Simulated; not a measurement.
# Cu2Y2Ge2, r2SCAN: a self-consistent calculation at fixed positions

Program: an electronic-structure code (development build), plane waves with its own PAW datasets. The cell is a known structure type with other elements put in, at an estimated volume. It was generated, and needn't be a real material.

## Input

Lengths are in Å, energies in eV and positions fractional. Keys for the starting density, mixing and convergence are left out.

```yaml
crystal:
  lattice:
    - [4.192241, 0.0, 0.0]
    - [-2.096121, 3.63059, 0.0]
    - [0.0, 0.0, 7.529253]
  atoms:
    - { symbol: Cu, position: [0.3333, 0.6667, 0.25] }
    - { symbol: Cu, position: [0.6666, 0.3333, 0.75] }
    - { symbol: "Y", position: [0.0, 0.0, 0.0] }
    - { symbol: "Y", position: [0.0, 0.0, 0.5] }
    - { symbol: Ge, position: [0.3333, 0.6667, 0.75] }
    - { symbol: Ge, position: [0.6666, 0.3333, 0.25] }
kpoints:
  mp_grid: { grid: [5, 5, 3], shift: [0.0, 0.0, 0.5] }
magnetization:
  spin_polarized: false
scf:
  occupations: { method: fermi_dirac, width: 0.0258 }
  lower_state_search: "off"
hamiltonian:
  pseudopotentials: { kind: paw }
  xc: r2scan
basis:
  ecutwfc: 500
```

## Result

- Free energy: -29592.3664 eV per cell, -4932.0611 eV per atom (its zero depends on the PAW datasets)
- Energy extrapolated to zero smearing: -29592.3634 eV per cell
- Valence electrons: 88
- k-points at the start of the run: 18
- Spin: not polarised

Electrons near each atom are the smooth valence density's integral over a sphere (radii in Å: Cu 1.40, Y 1.40, Ge 1.40). The spheres may overlap, only waves up to 11 Å⁻¹ are summed, and the values aren't ionic charges.

| Atom | Electrons |
|---|---|
| Cu 1 | 18.79 |
| Cu 2 | 18.79 |
| Y 3 | 8.86 |
| Y 4 | 8.86 |
| Ge 5 | 13.27 |
| Ge 6 | 13.27 |

Long-wave Fourier components of the smooth valence density, as the integral over the cell of the density times exp(-iG·r), in electrons:

| h k l | d, Å | Re | Im |
|---|---|---|---|
| 0 0 2 | 3.765 | -40.6 | 0.00 |
| 0 1 0 | 3.631 | -13.9 | 0.00 |
| 1 0 0 | 3.631 | -13.9 | -0.01 |
| 1 -1 0 | 3.631 | -13.9 | -0.01 |
| 0 1 1 | 3.270 | 8.51 | 0.00 |
| 0 1 -1 | 3.270 | -8.51 | 0.00 |
| 1 0 1 | 3.270 | -8.51 | 0.00 |
| 1 0 -1 | 3.270 | 8.51 | 0.00 |
| 1 -1 1 | 3.270 | 8.51 | 0.00 |
| 1 -1 -1 | 3.270 | -8.51 | 0.00 |
| 0 1 2 | 2.613 | 31.2 | 0.00 |
| 0 1 -2 | 2.613 | 31.2 | 0.00 |
| 1 0 2 | 2.613 | 31.3 | 0.01 |
| 1 0 -2 | 2.613 | 31.3 | 0.01 |

This state isn't known to be the ground state.
